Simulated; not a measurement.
# Ag4Lu, PBE: a self-consistent calculation at fixed positions

Program: an electronic-structure code (development build), plane waves with its own PAW datasets. The cell is strained, with displaced atoms. It was generated, and needn't be a real material.

## Input

Lengths are in Å, energies in eV and positions fractional. Keys for the starting density, mixing and convergence are left out.

```yaml
crystal:
  lattice:
    - [0.031748, 0.09058, 4.078957]
    - [3.345457, -3.432706, 1.992296]
    - [3.118828, 3.237825, -1.941372]
  atoms:
    - { symbol: Ag, position: [0.385044, 0.794852, 0.601194] }
    - { symbol: Ag, position: [0.199052, 0.397733, 0.798971] }
    - { symbol: Ag, position: [0.603806, 0.199926, 0.406224] }
    - { symbol: Ag, position: [0.789657, 0.609071, 0.201945] }
    - { symbol: Lu, position: [0.989832, 0.010059, 0.983554] }
kpoints:
  mp_grid: { grid: [5, 4, 4], shift: [0.0, 0.0, 0.5] }
magnetization:
  spin_polarized: false
scf:
  occupations: { method: fermi_dirac, width: 0.0393 }
  lower_state_search: "off"
hamiltonian:
  pseudopotentials: { kind: paw }
  xc: pbe
basis:
  ecutwfc: 420
```

## Result

- Free energy: -45095.3658 eV per cell, -9019.0732 eV per atom (its zero depends on the PAW datasets)
- Energy extrapolated to zero smearing: -45095.3608 eV per cell
- Valence electrons: 101
- k-points at the start of the run: 40
- Spin: not polarised

Electrons near each atom are the smooth valence density's integral over a sphere (radii in Å: Ag 1.40, Lu 1.40). The spheres may overlap, only waves up to 11 Å⁻¹ are summed, and the values aren't ionic charges.

| Atom | Electrons |
|---|---|
| Ag 1 | 18.20 |
| Ag 2 | 18.19 |
| Ag 3 | 18.20 |
| Ag 4 | 18.17 |
| Lu 5 | 22.99 |

Long-wave Fourier components of the smooth valence density, as its integral over the cell times exp(-iG·r), in electrons:

| h k l | d, Å | Re | Im |
|---|---|---|---|
| 0 1 0 | 4.809 | 5.22 | -0.64 |
| 0 0 1 | 4.532 | 4.33 | 2.71 |
| 1 0 0 | 3.559 | 4.86 | 0.72 |
| 1 1 0 | 3.474 | 6.47 | 0.23 |
| 1 1 -1 | 3.422 | 3.74 | -3.48 |
| 1 0 -1 | 3.419 | 2.85 | -1.17 |
| 0 1 -1 | 3.374 | 3.92 | -2.29 |
| 0 1 1 | 3.228 | 6.18 | 0.65 |
| 1 -1 0 | 2.489 | 5.13 | 2.04 |
| 1 0 1 | 2.427 | 56.5 | 3.40 |
| 1 2 -1 | 2.413 | 5.92 | -3.93 |
| 1 -1 -1 | 2.410 | 56.2 | 2.47 |
| 0 2 0 | 2.405 | 2.56 | -2.65 |
| 1 2 0 | 2.402 | 56.0 | 0.33 |

This state isn't known to be the ground state.
